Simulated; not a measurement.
# NbO6Ba2Tb, r2SCAN: a self-consistent calculation at fixed positions

Program: an electronic-structure code (development build), plane waves with its own PAW datasets. The cell is strained, with displaced atoms. It was generated, and needn't be a real material.

## Input

Lengths are in Å, energies in eV and positions fractional. Keys for the starting density, mixing and convergence are left out.

```yaml
crystal:
  lattice:
    - [-0.074036, 6.15472, -0.079907]
    - [6.163743, -0.074036, 0.042272]
    - [3.014897, 3.096969, -4.367674]
  atoms:
    - { symbol: Nb, position: [0.508626, 0.49663, 0.99915], spin: 1.0 }
    - { symbol: O, position: [0.307128, 0.254704, 0.965541] }
    - { symbol: O, position: [0.234659, 0.708488, 0.016153] }
    - { symbol: O, position: [0.674184, 0.728023, 0.017279] }
    - { symbol: O, position: [0.795423, 0.309005, 0.974202] }
    - { symbol: Ba, position: [0.761757, 0.257502, 0.494594] }
    - { symbol: Ba, position: [0.239258, 0.752592, 0.526138] }
    - { symbol: O, position: [0.251089, 0.280779, 0.490636] }
    - { symbol: O, position: [0.720767, 0.716166, 0.546471] }
    - { symbol: Tb, position: [0.022517, 0.021488, 0.990287], spin: -6.0 }
kpoints:
  mp_grid: { grid: [4, 4, 4], shift: [0.0, 0.0, 0.5] }
magnetization:
  spin_polarized: true
scf:
  occupations: { method: fermi_dirac, width: 0.1313 }
hamiltonian:
  pseudopotentials: { kind: paw }
  xc: r2scan
basis:
  ecutwfc: 500
```

## Result

- Free energy: -29877.7998 eV per cell, -2987.7800 eV per atom (its zero depends on the PAW datasets)
- Energy extrapolated to zero smearing: -29877.7896 eV per cell
- Valence electrons: 88
- k-points at the start of the run: 32
- Spin: collinear
- Total spin moment of the cell: about -6.0 μB

Electrons near each atom are the smooth valence density's integral over a sphere (radii in Å: Nb 1.40, O 0.95, Ba 1.40, Tb 1.40). The spheres may overlap, only waves up to 11 Å⁻¹ are summed, and the values aren't ionic charges. The spin moments are the program's own, from other spheres that don't overlap.

| Atom | Electrons | Spin moment, μB |
|---|---|---|
| Nb 1 | 11.86 | 0.00 |
| O 2 | 5.74 | 0.00 |
| O 3 | 5.67 | 0.00 |
| O 4 | 5.78 | 0.00 |
| O 5 | 5.69 | 0.00 |
| Ba 6 | 7.32 | 0.00 |
| Ba 7 | 7.32 | 0.00 |
| O 8 | 5.70 | 0.00 |
| O 9 | 5.71 | 0.00 |
| Tb 10 | 16.89 | -5.84 |

Long-wave Fourier components of the smooth valence density, as the integral over the cell of the density times exp(-iG·r), in electrons:

| h k l | d, Å | Re | Im |
|---|---|---|---|
| 1 0 1 | 5.084 | 2.87 | -1.17 |
| 0 1 0 | 5.059 | -1.47 | -2.16 |
| 0 1 1 | 4.996 | 3.62 | -1.15 |
| 1 0 0 | 4.962 | 2.88 | -2.26 |
| 1 -1 0 | 4.406 | 22.2 | 0.22 |
| 0 0 1 | 4.348 | 22.8 | 3.83 |
| 1 1 1 | 4.303 | 22.4 | -5.29 |
| 1 -1 1 | 3.139 | 17.2 | 0.88 |
| 0 2 1 | 3.081 | 17.0 | -4.82 |
| 2 0 1 | 3.076 | 18.5 | -3.06 |
| 1 1 2 | 3.072 | 16.2 | -4.69 |
| 1 -1 -1 | 3.052 | 15.1 | -2.27 |
| 1 1 0 | 3.045 | 16.0 | -6.68 |
| 2 -1 1 | 2.670 | -0.78 | -0.87 |

This state isn't known to be the ground state. An open f shell has many self-consistent states, and a run often ends in a higher one.
